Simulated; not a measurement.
# In2Br2O8, a composed functional: a self-consistent calculation at fixed positions

Program: an electronic-structure code (development build), plane waves with its own PAW datasets. The cell is a known structure type with other elements put in, then strained and with its atoms displaced. It was generated, and needn't be a real material.

## Input

Lengths are in Å, energies in eV and positions fractional. Keys for the starting density, mixing and convergence are left out.

```yaml
crystal:
  lattice:
    - [5.541867, -0.038266, 0.015028]
    - [-0.04293, 6.223639, -0.035811]
    - [-0.088612, -0.029291, 5.241515]
  atoms:
    - { symbol: In, position: [0.195055, 0.350474, 0.492087] }
    - { symbol: In, position: [0.734216, 0.639543, 0.453008] }
    - { symbol: Br, position: [0.28036, 0.835034, 0.993581] }
    - { symbol: Br, position: [0.779071, 0.143407, 0.029592] }
    - { symbol: O, position: [0.900762, 0.450641, 0.308532] }
    - { symbol: O, position: [0.595795, 0.414019, 0.751506] }
    - { symbol: O, position: [0.081694, 0.587729, 0.731276] }
    - { symbol: O, position: [0.404834, 0.589301, 0.293076] }
    - { symbol: O, position: [0.438878, 0.107306, 0.2646] }
    - { symbol: O, position: [0.096695, 0.125702, 0.824154] }
    - { symbol: O, position: [0.562495, 0.910687, 0.763665] }
    - { symbol: O, position: [0.949113, 0.912244, 0.221199] }
kpoints:
  mp_grid: { grid: [3, 3, 4], shift: [0.0, 0.0, 0.5] }
magnetization:
  spin_polarized: false
scf:
  occupations: { method: fermi_dirac }
  lower_state_search: "off"
hamiltonian:
  pseudopotentials: { kind: paw }
  xc: { exchange: r2scan, correlation: pbe }
basis:
  ecutwfc: 500
```

## Result

- Free energy: -21331.0441 eV per cell, -1777.5870 eV per atom (its zero depends on the PAW datasets)
- Energy extrapolated to zero smearing: -21330.9829 eV per cell
- Valence electrons: 88
- k-points at the start of the run: 18
- Spin: not polarised

Electrons near each atom are the smooth valence density's integral over a sphere (radii in Å: In 1.40, Br 1.40, O 0.95). The spheres may overlap, only waves up to 11 Å⁻¹ are summed, and the values aren't ionic charges.

| Atom | Electrons |
|---|---|
| In 1 | 11.52 |
| In 2 | 12.22 |
| Br 3 | 5.69 |
| Br 4 | 5.79 |
| O 5 | 5.90 |
| O 6 | 5.41 |
| O 7 | 5.51 |
| O 8 | 5.59 |
| O 9 | 5.40 |
| O 10 | 5.46 |
| O 11 | 5.41 |
| O 12 | 5.49 |

Long-wave Fourier components of the smooth valence density, as its integral over the cell times exp(-iG·r), in electrons:

| h k l | d, Å | Re | Im |
|---|---|---|---|
| 0 1 0 | 6.223 | -9.58 | -0.29 |
| 1 0 0 | 5.541 | 2.16 | -0.28 |
| 0 0 1 | 5.242 | -11.2 | -4.21 |
| 1 -1 0 | 4.167 | 5.08 | 1.69 |
| 1 1 0 | 4.110 | -9.97 | -5.00 |
| 0 1 -1 | 4.032 | 18.9 | -1.10 |
| 0 1 1 | 3.986 | 22.9 | 0.69 |
| 1 0 -1 | 3.835 | -3.27 | -0.22 |
| 1 0 1 | 3.781 | 2.49 | -1.39 |
| 1 -1 -1 | 3.267 | -7.84 | 1.96 |
| 1 1 -1 | 3.263 | 17.3 | 2.06 |
| 1 -1 1 | 3.257 | -13.5 | -3.87 |
| 1 1 1 | 3.206 | 19.4 | 1.69 |
| 0 2 0 | 3.111 | 9.35 | -2.84 |

This state isn't known to be the ground state.
